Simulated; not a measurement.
# Eu2P2Nb2F2, r2SCAN: a self-consistent calculation at fixed positions

Program: an electronic-structure code (development build), plane waves with its own PAW datasets. The cell is a known structure type with other elements put in, then strained and with its atoms displaced. It was generated, and needn't be a real material.

## Input

Lengths are in Å, energies in eV and positions fractional. Keys for the starting density, mixing and convergence are left out.

```yaml
crystal:
  lattice:
    - [4.083861, -0.000366, -0.003377]
    - [-0.000366, 4.090402, -0.002867]
    - [-0.007441, -0.006318, 8.990153]
  atoms:
    - { symbol: Eu, position: [0.531798, 0.018446, 0.335769] }
    - { symbol: Eu, position: [0.942431, 0.483957, 0.619198] }
    - { symbol: P, position: [0.033155, 0.505902, 0.178544] }
    - { symbol: P, position: [0.508811, 0.01014, 0.849649] }
    - { symbol: Nb, position: [0.019335, 0.949818, 0.001094] }
    - { symbol: Nb, position: [0.525545, 0.509698, 0.027978] }
    - { symbol: F, position: [0.528654, 0.514693, 0.503884] }
    - { symbol: F, position: [0.028947, 0.013876, 0.526487] }
kpoints:
  mp_grid: { grid: [5, 5, 2], shift: [0.5, 0.0, 0.5] }
magnetization:
  spin_polarized: false
scf:
  occupations: { method: fermi_dirac }
  lower_state_search: standard
hamiltonian:
  pseudopotentials: { kind: paw }
  xc: r2scan
basis:
  ecutwfc: 500
```

## Result

- Free energy: -29820.2963 eV per cell, -3727.5370 eV per atom (its zero depends on the PAW datasets)
- Energy extrapolated to zero smearing: -29820.1481 eV per cell
- Valence electrons: 84
- k-points at the start of the run: 25
- Spin: not polarised

Electrons near each atom are the smooth valence density's integral over a sphere (radii in Å: Eu 1.40, P 1.39, Nb 1.40, F 0.96). The spheres may overlap, only waves up to 11 Å⁻¹ are summed, and the values aren't ionic charges.

| Atom | Electrons |
|---|---|
| Eu 1 | 14.72 |
| Eu 2 | 14.99 |
| P 3 | 4.94 |
| P 4 | 4.81 |
| Nb 5 | 11.60 |
| Nb 6 | 11.61 |
| F 7 | 6.83 |
| F 8 | 6.79 |

Long-wave Fourier components of the smooth valence density, as its integral over the cell times exp(-iG·r), in electrons:

| h k l | d, Å | Re | Im |
|---|---|---|---|
| 0 0 1 | 8.990 | -4.54 | -4.09 |
| 0 0 2 | 4.495 | 22.4 | -6.73 |
| 0 1 0 | 4.090 | -0.44 | 0.74 |
| 1 0 0 | 4.084 | -0.54 | 6.56 |
| 0 1 -1 | 3.725 | 2.64 | 15.2 |
| 0 1 1 | 3.721 | 2.77 | -6.01 |
| 1 0 -1 | 3.720 | -1.28 | -18.5 |
| 1 0 1 | 3.716 | -3.36 | 10.6 |
| 0 1 -2 | 3.027 | -5.17 | -18.9 |
| 1 0 -2 | 3.025 | 3.38 | 19.7 |
| 0 1 2 | 3.023 | -4.68 | 25.1 |
| 1 0 2 | 3.020 | 6.27 | -20.0 |
| 0 0 3 | 2.997 | 14.7 | 7.50 |
| 1 -1 0 | 2.890 | 1.28 | -5.75 |

This state isn't known to be the ground state.
